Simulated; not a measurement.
# Ba6Pb2O2, a composed functional: a self-consistent calculation at fixed positions

Program: an electronic-structure code (development build), plane waves with its own PAW datasets. The cell is a slab in vacuum. It was generated, and needn't be a real material.

## Input

Lengths are in Å, energies in eV and positions fractional. Keys for the starting density, mixing and convergence are left out.

```yaml
crystal:
  lattice:
    - [7.394753, 0.0, 0.0]
    - [0.221354, 7.519076, 0.0]
    - [0.0, 0.0, 20.18803366]
  atoms:
    - { symbol: Ba, position: [0.35751, 0.341041, 0.43828193] }
    - { symbol: Ba, position: [0.871675, 0.872325, 0.43686271] }
    - { symbol: Ba, position: [0.634927, 0.617002, 0.55916624] }
    - { symbol: Ba, position: [0.622719, 0.089034, 0.5782631] }
    - { symbol: Ba, position: [0.129656, 0.096257, 0.57608471] }
    - { symbol: Ba, position: [0.11761, 0.590308, 0.56083596] }
    - { symbol: Pb, position: [0.374805, 0.847724, 0.4210415] }
    - { symbol: Pb, position: [0.87344, 0.369266, 0.42908196] }
    - { symbol: O, position: [0.391388, 0.379538, 0.5789585] }
    - { symbol: O, position: [0.893649, 0.861845, 0.57387328] }
kpoints:
  mp_grid: { grid: [3, 3, 1], shift: [0.5, 0.0, 0.0] }
magnetization:
  spin_polarized: false
scf:
  occupations: { method: fermi_dirac }
  lower_state_search: "off"
hamiltonian:
  pseudopotentials: { kind: paw }
  xc: { exchange: pbe, correlation: lyp }
efield:
  axis: 3
  dipole_correction: true
  amplitude: 0.033
basis:
  ecutwfc: 420
```

## Result

- Free energy: -60590.7656 eV per cell, -6059.0766 eV per atom (its zero depends on the PAW datasets)
- Energy extrapolated to zero smearing: -60590.6591 eV per cell
- Valence electrons: 100
- k-points at the start of the run: 5
- Spin: not polarised

Electrons near each atom are the smooth valence density's integral over a sphere (radii in Å: Ba 1.40, Pb 1.40, O 0.95). The spheres may overlap, only waves up to 11 Å⁻¹ are summed, and the values aren't ionic charges.

| Atom | Electrons |
|---|---|
| Ba 1 | 7.36 |
| Ba 2 | 7.37 |
| Ba 3 | 7.43 |
| Ba 4 | 7.40 |
| Ba 5 | 7.41 |
| Ba 6 | 7.44 |
| Pb 7 | 12.04 |
| Pb 8 | 12.07 |
| O 9 | 5.58 |
| O 10 | 5.63 |

Long-wave Fourier components of the smooth valence density, as its integral over the cell times exp(-iG·r), in electrons:

| h k l | d, Å | Re | Im |
|---|---|---|---|
| 0 0 1 | 20.188 | -88.4 | 1.69 |
| 0 0 2 | 10.094 | 58.1 | -2.60 |
| 0 1 0 | 7.519 | 0.05 | 1.44 |
| 1 0 0 | 7.392 | 0.85 | -0.12 |
| 0 1 1 | 7.046 | 1.65 | -0.59 |
| 0 1 -1 | 7.046 | -0.41 | -2.35 |
| 1 0 1 | 6.941 | -1.51 | 0.02 |
| 1 0 -1 | 6.941 | -0.61 | -0.29 |
| 0 0 3 | 6.729 | -20.1 | 2.53 |
| 0 1 2 | 6.030 | -3.36 | 0.25 |
| 0 1 -2 | 6.030 | -1.02 | 2.76 |
| 1 0 2 | 5.964 | 2.18 | 0.56 |
| 1 0 -2 | 5.964 | 0.88 | 0.95 |
| 1 1 0 | 5.350 | -1.31 | 1.22 |

This state isn't known to be the ground state.
